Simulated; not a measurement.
# Si8Ag4Mo4, r2SCAN: a self-consistent calculation at fixed positions

Program: an electronic-structure code (development build), plane waves with its own PAW datasets. The cell is a known structure type with other elements put in, at an estimated volume. It was generated, and needn't be a real material.

## Input

Lengths are in Å, energies in eV and positions fractional. Keys for the starting density, mixing and convergence are left out.

```yaml
crystal:
  lattice:
    - [7.93359029, 0.0, 0.0]
    - [0.0, 3.77789985, 0.0]
    - [0.0, 0.0, 10.62782907]
  atoms:
    - { symbol: Si, position: [0.23, 0.25, 0.431] }
    - { symbol: Si, position: [0.27, 0.75, 0.931] }
    - { symbol: Si, position: [0.73, 0.25, 0.069] }
    - { symbol: Si, position: [0.77, 0.75, 0.569] }
    - { symbol: Ag, position: [0.998, 0.25, 0.613] }
    - { symbol: Ag, position: [0.502, 0.75, 0.113] }
    - { symbol: Ag, position: [0.498, 0.25, 0.887] }
    - { symbol: Ag, position: [0.002, 0.75, 0.387] }
    - { symbol: Si, position: [0.664, 0.25, 0.674] }
    - { symbol: Si, position: [0.836, 0.75, 0.174] }
    - { symbol: Si, position: [0.164, 0.25, 0.826] }
    - { symbol: Si, position: [0.336, 0.75, 0.326] }
    - { symbol: Mo, position: [0.135, 0.25, 0.136] }
    - { symbol: Mo, position: [0.365, 0.75, 0.636] }
    - { symbol: Mo, position: [0.635, 0.25, 0.364] }
    - { symbol: Mo, position: [0.865, 0.75, 0.864] }
kpoints:
  mp_grid: { grid: [3, 5, 2], shift: [0.0, 0.0, 0.5] }
magnetization:
  spin_polarized: false
scf:
  occupations: { method: fermi_dirac }
  lower_state_search: "off"
hamiltonian:
  pseudopotentials: { kind: paw }
  xc: r2scan
basis:
  ecutwfc: 500
```

## Result

- Free energy: -55382.4219 eV per cell, -3461.4014 eV per atom (its zero depends on the PAW datasets)
- Energy extrapolated to zero smearing: -55382.1077 eV per cell
- Valence electrons: 164
- k-points at the start of the run: 6
- Spin: not polarised

Electrons near each atom are the smooth valence density's integral over a sphere (radii in Å: Si 1.40, Ag 1.40, Mo 1.40). The spheres may overlap, only waves up to 11 Å⁻¹ are summed, and the values aren't ionic charges.

| Atom | Electrons |
|---|---|
| Si 1 | 3.40 |
| Si 2 | 3.40 |
| Si 3 | 3.40 |
| Si 4 | 3.40 |
| Ag 5 | 18.12 |
| Ag 6 | 18.12 |
| Ag 7 | 18.12 |
| Ag 8 | 18.12 |
| Si 9 | 3.33 |
| Si 10 | 3.33 |
| Si 11 | 3.33 |
| Si 12 | 3.33 |
| Mo 13 | 12.11 |
| Mo 14 | 12.11 |
| Mo 15 | 12.11 |
| Mo 16 | 12.11 |

Long-wave Fourier components of the smooth valence density, as its integral over the cell times exp(-iG·r), in electrons:

| h k l | d, Å | Re | Im |
|---|---|---|---|
| 1 0 1 | 6.358 | -29.6 | 0.00 |
| 1 0 -1 | 6.358 | -29.6 | 0.00 |
| 0 0 2 | 5.314 | 4.35 | 0.00 |
| 1 0 2 | 4.415 | -17.2 | 0.00 |
| 1 0 -2 | 4.415 | 17.2 | 0.00 |
| 2 0 0 | 3.967 | 43.6 | 0.00 |
| 2 0 1 | 3.716 | -23.9 | 0.00 |
| 2 0 -1 | 3.716 | 23.9 | 0.00 |
| 0 1 1 | 3.560 | 12.6 | 0.00 |
| 0 1 -1 | 3.560 | -12.6 | 0.00 |
| 1 1 1 | 3.248 | -14.1 | 0.00 |
| 1 1 -1 | 3.248 | -14.1 | 0.00 |
| 1 -1 1 | 3.248 | 14.1 | 0.00 |
| 1 -1 -1 | 3.248 | 14.1 | 0.00 |

This state isn't known to be the ground state.
